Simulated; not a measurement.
# I4Ag, r2SCAN: a self-consistent calculation at fixed positions

Program: an electronic-structure code (development build), plane waves with its own PAW datasets. The system is an isolated atom, molecule or cluster in a periodic box.

## Input

Lengths are in Å, energies in eV and positions fractional. Keys for the starting density, mixing and convergence are left out.

```yaml
crystal:
  lattice:
    - [13.592392, 0.0, 0.0]
    - [0.0, 13.774571, 0.0]
    - [0.0, 0.0, 14.083065]
  atoms:
    - { symbol: I, position: [0.494741376, 0.653392095, 0.569220012], spin: 0.2 }
    - { symbol: I, position: [0.602567386, 0.346607905, 0.651427576], spin: 0.2 }
    - { symbol: I, position: [0.342817935, 0.381583291, 0.442640396], spin: 0.2 }
    - { symbol: Ag, position: [0.524483917, 0.462820441, 0.502264177], spin: 0.2 }
    - { symbol: I, position: [0.657182065, 0.463579801, 0.348572424], spin: 0.2 }
kpoints:
  mp_grid: { grid: [1, 1, 1], shift: [0.0, 0.0, 0.0] }
magnetization:
  spin_polarized: true
scf:
  occupations: { method: gaussian, width: 0.05 }
hamiltonian:
  pseudopotentials: { kind: paw }
  xc: r2scan
basis:
  ecutwfc: 500
```

## Result

- Free energy: -37713.5513 eV per cell, -7542.7103 eV per atom (its zero depends on the PAW datasets)
- Energy extrapolated to zero smearing: -37713.5513 eV per cell
- Valence electrons: 87
- k-points at the start of the run: 1
- Spin: collinear
- Total spin moment of the cell: about 3.0 μB

Electrons near each atom are the smooth valence density's integral over a sphere (radii in Å: I 1.40, Ag 1.40). The spheres may overlap, only waves up to 11 Å⁻¹ are summed, and the values aren't ionic charges. The spin moments are the program's own, from other spheres that don't overlap.

| Atom | Electrons | Spin moment, μB |
|---|---|---|
| I 1 | 14.95 | 0.40 |
| I 2 | 14.95 | 0.42 |
| I 3 | 14.95 | 0.41 |
| Ag 4 | 17.85 | 0.34 |
| I 5 | 14.95 | 0.40 |

Long-wave Fourier components of the smooth valence density, as its integral over the cell times exp(-iG·r), in electrons:

| h k l | d, Å | Re | Im |
|---|---|---|---|
| 0 0 1 | 14.083 | -68.2 | 1.40 |
| 0 1 0 | 13.775 | -65.1 | -19.2 |
| 1 0 0 | 13.592 | -66.2 | 12.2 |
| 0 1 1 | 9.847 | 49.8 | 17.5 |
| 0 1 -1 | 9.847 | 52.9 | 6.89 |
| 1 0 1 | 9.780 | 51.8 | -10.3 |
| 1 0 -1 | 9.780 | 54.7 | 3.93 |
| 1 1 0 | 9.675 | 51.9 | -1.54 |
| 1 -1 0 | 9.675 | 46.0 | -20.6 |
| 1 1 1 | 7.974 | -40.9 | 6.75 |
| 1 1 -1 | 7.974 | -36.9 | -8.95 |
| 1 -1 1 | 7.974 | -44.3 | 2.49 |
| 1 -1 -1 | 7.974 | -37.7 | 15.2 |
| 0 0 2 | 7.042 | 28.7 | -2.08 |

This state isn't known to be the ground state.
